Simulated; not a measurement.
# Tm2As5Cu, PBE: a self-consistent calculation at fixed positions

Program: an electronic-structure code (development build), plane waves with its own PAW datasets. The cell is a crystal's, with a point defect. It was generated, and needn't be a real material.

## Input

Lengths are in Å, energies in eV and positions fractional. Keys for the starting density, mixing and convergence are left out.

```yaml
crystal:
  lattice:
    - [3.929894, -0.002258, -0.021037]
    - [-0.002258, 3.95585, 0.010903]
    - [-0.053373, 0.027663, 9.97586]
  atoms:
    - { symbol: Tm, position: [0.225324, 0.234812, 0.228161] }
    - { symbol: Tm, position: [0.75565, 0.797368, 0.755775] }
    - { symbol: As, position: [0.743559, 0.29892, 0.999742] }
    - { symbol: As, position: [0.262848, 0.758805, 0.000426] }
    - { symbol: As, position: [0.778105, 0.755149, 0.339636] }
    - { symbol: As, position: [0.252813, 0.248041, 0.664907] }
    - { symbol: Cu, position: [0.763713, 0.17393, 0.494212] }
    - { symbol: As, position: [0.223596, 0.738535, 0.507359] }
kpoints:
  mp_grid: { grid: [5, 5, 2], shift: [0.0, 0.0, 0.0] }
magnetization:
  spin_polarized: false
scf:
  occupations: { method: fermi_dirac }
  lower_state_search: "off"
hamiltonian:
  pseudopotentials: { kind: paw }
  xc: pbe
basis:
  ecutwfc: 420
```

## Result

- Free energy: -56731.9138 eV per cell, -7091.4892 eV per atom (its zero depends on the PAW datasets)
- Energy extrapolated to zero smearing: -56731.5613 eV per cell
- Valence electrons: 140
- k-points at the start of the run: 26
- Spin: not polarised

Electrons near each atom are the smooth valence density's integral over a sphere (radii in Å: Tm 1.40, As 1.40, Cu 1.40). The spheres may overlap, only waves up to 11 Å⁻¹ are summed, and the values aren't ionic charges.

| Atom | Electrons |
|---|---|
| Tm 1 | 20.93 |
| Tm 2 | 20.96 |
| As 3 | 14.00 |
| As 4 | 14.00 |
| As 5 | 14.32 |
| As 6 | 14.29 |
| Cu 7 | 18.79 |
| As 8 | 14.27 |

Long-wave Fourier components of the smooth valence density, as its integral over the cell times exp(-iG·r), in electrons:

| h k l | d, Å | Re | Im |
|---|---|---|---|
| 0 0 1 | 9.975 | -15.2 | 0.38 |
| 0 0 2 | 4.988 | 5.12 | -3.51 |
| 0 1 0 | 3.956 | 11.3 | -2.86 |
| 1 0 0 | 3.930 | 7.19 | 4.62 |
| 0 1 1 | 3.684 | -24.7 | 4.22 |
| 0 1 -1 | 3.670 | 6.47 | -1.78 |
| 1 0 -1 | 3.670 | 9.23 | -2.62 |
| 1 0 1 | 3.643 | -19.4 | -10.4 |
| 0 0 3 | 3.325 | 8.51 | -2.46 |
| 0 1 2 | 3.108 | -24.7 | -1.24 |
| 1 0 -2 | 3.103 | 23.7 | 3.44 |
| 0 1 -2 | 3.091 | 18.9 | -2.50 |
| 1 0 2 | 3.071 | -27.5 | 5.62 |
| 1 -1 0 | 2.789 | 8.66 | 6.77 |

This state isn't known to be the ground state.
